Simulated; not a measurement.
# Ir2Au4, r2SCAN: a self-consistent calculation at fixed positions

Program: an electronic-structure code (development build), plane waves with its own PAW datasets. The cell is a known structure type with other elements put in, at an estimated volume. It was generated, and needn't be a real material.

## Input

Lengths are in Å, energies in eV and positions fractional. Keys for the starting density, mixing and convergence are left out.

```yaml
crystal:
  lattice:
    - [0.0, 0.0, 4.92108008]
    - [3.01631697, -3.01631697, 2.46053954]
    - [3.01631697, 3.01631697, -2.46053954]
  atoms:
    - { symbol: Ir, position: [0.25, 0.0, 0.0] }
    - { symbol: Ir, position: [0.75, 0.0, 0.0] }
    - { symbol: Au, position: [0.6608, 0.5, 0.8216] }
    - { symbol: Au, position: [0.1608, 0.1784, 0.5] }
    - { symbol: Au, position: [0.3392, 0.5, 0.1784] }
    - { symbol: Au, position: [0.8392, 0.8216, 0.5] }
kpoints:
  mp_grid: { grid: [5, 4, 4], shift: [0.5, 0.0, 0.0] }
magnetization:
  spin_polarized: false
scf:
  occupations: { method: fermi_dirac }
  lower_state_search: "off"
hamiltonian:
  pseudopotentials: { kind: paw }
  xc: r2scan
basis:
  ecutwfc: 500
```

## Result

- Free energy: -76546.7282 eV per cell, -12757.7880 eV per atom (its zero depends on the PAW datasets)
- Energy extrapolated to zero smearing: -76546.6680 eV per cell
- Valence electrons: 110
- k-points at the start of the run: 27
- Spin: not polarised

Electrons near each atom are the smooth valence density's integral over a sphere (radii in Å: Ir 1.40, Au 1.40). The spheres may overlap, only waves up to 11 Å⁻¹ are summed, and the values aren't ionic charges.

| Atom | Electrons |
|---|---|
| Ir 1 | 16.70 |
| Ir 2 | 16.70 |
| Au 3 | 18.20 |
| Au 4 | 18.20 |
| Au 5 | 18.20 |
| Au 6 | 18.20 |

Long-wave Fourier components of the smooth valence density, as its integral over the cell times exp(-iG·r), in electrons:

| h k l | d, Å | Re | Im |
|---|---|---|---|
| 0 0 1 | 4.266 | 9.07 | 0.00 |
| 0 1 0 | 4.266 | 9.07 | 0.00 |
| 0 1 1 | 3.016 | -0.47 | 0.00 |
| 0 1 -1 | 3.016 | -0.47 | 0.00 |
| 2 1 -1 | 2.461 | 22.3 | 0.00 |
| 1 2 0 | 2.366 | -27.7 | 0.00 |
| 1 0 -2 | 2.366 | 27.7 | 0.00 |
| 1 1 1 | 2.366 | 27.7 | 0.00 |
| 1 2 -1 | 2.366 | 27.7 | 0.00 |
| 1 -1 -1 | 2.366 | -27.7 | 0.00 |
| 1 0 1 | 2.366 | -27.7 | 0.00 |
| 1 1 -2 | 2.366 | -27.7 | 0.00 |
| 1 -1 0 | 2.366 | 27.7 | 0.00 |
| 0 0 2 | 2.133 | 18.9 | 0.00 |

This state isn't known to be the ground state.
